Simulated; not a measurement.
# Te7InNi4Pr4, PBE: a self-consistent calculation at fixed positions

Program: an electronic-structure code (development build), plane waves with its own PAW datasets. The cell is a crystal's, with a point defect. It was generated, and needn't be a real material.

## Input

Lengths are in Å, energies in eV and positions fractional. Keys for the starting density, mixing and convergence are left out.

```yaml
crystal:
  lattice:
    - [6.916764, 0.266308, -0.136671]
    - [0.295586, 7.887689, 0.069483]
    - [-1.084161, 0.029563, 7.33704]
  atoms:
    - { symbol: Te, position: [0.123532, 0.405777, 0.281745] }
    - { symbol: Te, position: [0.904955, 0.860628, 0.203928] }
    - { symbol: Te, position: [0.894122, 0.629981, 0.737889] }
    - { symbol: In, position: [0.114792, 0.131508, 0.792141] }
    - { symbol: Te, position: [0.577724, 0.249226, 0.002662] }
    - { symbol: Te, position: [0.433588, 0.787258, 0.524226] }
    - { symbol: Te, position: [0.417686, 0.705677, 0.968982] }
    - { symbol: Te, position: [0.591034, 0.201398, 0.493358] }
    - { symbol: Ni, position: [0.058857, 0.674514, 0.011032] }
    - { symbol: Ni, position: [0.914982, 0.146738, 0.465064] }
    - { symbol: Ni, position: [0.932125, 0.359559, 0.976987] }
    - { symbol: Ni, position: [0.048776, 0.827203, 0.545793] }
    - { symbol: Pr, position: [0.301431, 0.057473, 0.213014] }
    - { symbol: Pr, position: [0.690423, 0.53335, 0.278223] }
    - { symbol: Pr, position: [0.668034, 0.955179, 0.77511] }
    - { symbol: Pr, position: [0.28497, 0.454858, 0.667296] }
kpoints:
  mp_grid: { grid: [3, 3, 3], shift: [0.5, 0.5, 0.5] }
magnetization:
  spin_polarized: false
scf:
  occupations: { method: fermi_dirac }
  lower_state_search: "off"
hamiltonian:
  pseudopotentials: { kind: paw }
  xc: pbe
basis:
  ecutwfc: 420
```

## Result

- Free energy: -105561.7291 eV per cell, -6597.6081 eV per atom (its zero depends on the PAW datasets)
- Energy extrapolated to zero smearing: -105560.8346 eV per cell
- Valence electrons: 249
- k-points at the start of the run: 14
- Spin: not polarised

Electrons near each atom are the smooth valence density's integral over a sphere (radii in Å: Te 1.40, In 1.40, Ni 1.38, Pr 1.40). The spheres may overlap, only waves up to 11 Å⁻¹ are summed, and the values aren't ionic charges.

| Atom | Electrons |
|---|---|
| Te 1 | 14.27 |
| Te 2 | 14.25 |
| Te 3 | 14.43 |
| In 4 | 11.51 |
| Te 5 | 14.23 |
| Te 6 | 14.34 |
| Te 7 | 14.26 |
| Te 8 | 14.43 |
| Ni 9 | 17.97 |
| Ni 10 | 17.57 |
| Ni 11 | 17.50 |
| Ni 12 | 17.49 |
| Pr 13 | 10.47 |
| Pr 14 | 10.43 |
| Pr 15 | 10.64 |
| Pr 16 | 10.50 |

Long-wave Fourier components of the smooth valence density, as its integral over the cell times exp(-iG·r), in electrons:

| h k l | d, Å | Re | Im |
|---|---|---|---|
| 0 1 0 | 7.869 | -1.72 | 6.62 |
| 0 0 1 | 7.313 | 0.88 | 3.14 |
| 1 0 0 | 6.807 | 38.9 | 3.89 |
| 1 0 -1 | 5.456 | 3.32 | 1.84 |
| 0 1 1 | 5.411 | -38.9 | 3.07 |
| 1 1 0 | 5.359 | 5.82 | 14.3 |
| 0 1 -1 | 5.304 | -17.9 | 1.34 |
| 1 -1 0 | 4.960 | -22.1 | -2.68 |
| 1 0 1 | 4.614 | 4.68 | -3.41 |
| 1 1 -1 | 4.587 | -16.6 | -2.24 |
| 1 -1 -1 | 4.387 | -10.2 | -4.27 |
| 1 1 1 | 4.099 | -22.4 | -6.85 |
| 0 2 0 | 3.935 | -39.0 | -5.83 |
| 1 -1 1 | 3.871 | -24.4 | -14.8 |

This state isn't known to be the ground state.
